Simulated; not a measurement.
# Zr2Te2, a composed functional: a self-consistent calculation at fixed positions

Program: an electronic-structure code (development build), plane waves with its own PAW datasets. The cell is strained, with displaced atoms. It was generated, and needn't be a real material.

## Input

Lengths are in Å, energies in eV and positions fractional. Keys for the starting density, mixing and convergence are left out.

```yaml
crystal:
  lattice:
    - [4.114447, 0.049511, 0.024686]
    - [-2.014346, 3.346541, -0.012535]
    - [0.041503, -0.000372, 6.79833]
  atoms:
    - { symbol: Zr, position: [0.270514, 0.63245, 0.26362] }
    - { symbol: Zr, position: [0.679302, 0.315419, 0.754044] }
    - { symbol: Te, position: [0.9725, 0.038271, 0.994627] }
    - { symbol: Te, position: [0.006534, 0.896303, 0.501363] }
kpoints:
  mp_grid: { grid: [5, 5, 3], shift: [0.5, 0.5, 0.5] }
magnetization:
  spin_polarized: false
scf:
  occupations: { method: methfessel_paxton, width: 0.0693 }
  lower_state_search: "off"
hamiltonian:
  pseudopotentials: { kind: paw }
  xc: { exchange: r2scan, correlation: pbe }
basis:
  ecutwfc: 500
```

## Result

- Free energy: -22378.5738 eV per cell, -5594.6435 eV per atom (its zero depends on the PAW datasets)
- Energy extrapolated to zero smearing: -22378.5741 eV per cell
- Valence electrons: 56
- k-points at the start of the run: 38
- Spin: not polarised

Electrons near each atom are the smooth valence density's integral over a sphere (radii in Å: Zr 1.40, Te 1.40). The spheres may overlap, only waves up to 11 Å⁻¹ are summed, and the values aren't ionic charges.

| Atom | Electrons |
|---|---|
| Zr 1 | 10.23 |
| Zr 2 | 10.20 |
| Te 3 | 14.49 |
| Te 4 | 14.60 |

Long-wave Fourier components of the smooth valence density, as the integral over the cell of the density times exp(-iG·r), in electrons:

| h k l | d, Å | Re | Im |
|---|---|---|---|
| 0 0 1 | 6.798 | -0.62 | 0.63 |
| 1 0 0 | 3.550 | 17.4 | 0.78 |
| 1 -1 0 | 3.473 | 8.78 | -2.49 |
| 0 0 2 | 3.399 | 7.31 | 2.05 |
| 0 1 0 | 3.370 | 11.0 | 2.61 |
| 1 0 1 | 3.160 | -12.0 | 1.30 |
| 1 0 -1 | 3.134 | 11.6 | 4.26 |
| 1 -1 1 | 3.106 | 10.8 | 9.97 |
| 1 -1 -1 | 3.080 | -7.37 | 9.30 |
| 0 1 -1 | 3.020 | -7.81 | -10.6 |
| 0 1 1 | 3.019 | 11.7 | -6.62 |
| 1 0 2 | 2.468 | 18.4 | 1.60 |
| 1 0 -2 | 2.443 | 17.2 | 1.10 |
| 1 -1 2 | 2.442 | 17.9 | -2.27 |

This state isn't known to be the ground state.
